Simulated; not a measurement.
# Nb2O8Tb2, PBE: a self-consistent calculation at fixed positions

Program: an electronic-structure code (development build), plane waves with its own PAW datasets. The cell is strained, with displaced atoms. It was generated, and needn't be a real material.

## Input

Lengths are in Å, energies in eV and positions fractional. Keys for the starting density, mixing and convergence are left out.

```yaml
crystal:
  lattice:
    - [3.550134, 5.668502, 0.043057]
    - [3.724797, -5.780505, -0.078056]
    - [3.455321, -0.094984, -3.892104]
  atoms:
    - { symbol: Nb, position: [0.100816, 0.887113, 0.758819] }
    - { symbol: Nb, position: [0.893041, 0.118206, 0.235255] }
    - { symbol: O, position: [0.791589, 0.725118, 0.197457] }
    - { symbol: O, position: [0.283485, 0.21516, 0.293609] }
    - { symbol: O, position: [0.198981, 0.27079, 0.80205] }
    - { symbol: O, position: [0.717892, 0.781929, 0.696484] }
    - { symbol: O, position: [0.048811, 0.639362, 0.657618] }
    - { symbol: O, position: [0.371035, 0.945902, 0.84326] }
    - { symbol: O, position: [0.957173, 0.373741, 0.343541] }
    - { symbol: O, position: [0.639337, 0.049525, 0.158394] }
    - { symbol: Tb, position: [0.642837, 0.376802, 0.735393] }
    - { symbol: Tb, position: [0.370553, 0.621348, 0.255253] }
kpoints:
  mp_grid: { grid: [4, 4, 5], shift: [0.0, 0.0, 0.0] }
magnetization:
  spin_polarized: false
scf:
  occupations: { method: fermi_dirac, width: 0.1169 }
  lower_state_search: "off"
hamiltonian:
  pseudopotentials: { kind: paw }
  xc: pbe
basis:
  ecutwfc: 420
```

## Result

- Free energy: -33537.1078 eV per cell, -2794.7590 eV per atom (its zero depends on the PAW datasets)
- Energy extrapolated to zero smearing: -33536.0862 eV per cell
- Valence electrons: 112
- k-points at the start of the run: 42
- Spin: not polarised

Electrons near each atom are the smooth valence density's integral over a sphere (radii in Å: Nb 1.40, O 0.95, Tb 1.40). The spheres may overlap, only waves up to 11 Å⁻¹ are summed, and the values aren't ionic charges.

| Atom | Electrons |
|---|---|
| Nb 1 | 11.91 |
| Nb 2 | 12.08 |
| O 3 | 5.73 |
| O 4 | 5.67 |
| O 5 | 5.73 |
| O 6 | 5.67 |
| O 7 | 5.71 |
| O 8 | 5.69 |
| O 9 | 5.69 |
| O 10 | 5.79 |
| Tb 11 | 16.74 |
| Tb 12 | 16.76 |

Long-wave Fourier components of the smooth valence density, as its integral over the cell times exp(-iG·r), in electrons:

| h k l | d, Å | Re | Im |
|---|---|---|---|
| 1 -1 0 | 5.721 | 3.37 | 0.49 |
| 0 1 0 | 4.913 | -3.67 | 0.10 |
| 1 0 0 | 4.880 | -0.46 | 1.25 |
| 0 1 1 | 4.794 | 9.53 | 0.64 |
| 1 0 1 | 4.663 | -7.78 | 0.75 |
| 0 0 1 | 3.875 | -0.30 | -0.12 |
| 1 1 1 | 3.633 | 2.28 | 0.21 |
| 1 -1 -1 | 3.240 | -38.5 | 2.06 |
| 1 -1 1 | 3.177 | 38.7 | 0.36 |
| 1 -2 0 | 3.132 | 3.36 | -0.78 |
| 1 -2 -1 | 3.129 | -0.16 | -0.36 |
| 0 2 1 | 3.112 | -36.2 | -1.72 |
| 2 -1 0 | 3.106 | 6.20 | -1.81 |
| 2 0 1 | 3.024 | 36.4 | 0.34 |

This state isn't known to be the ground state.
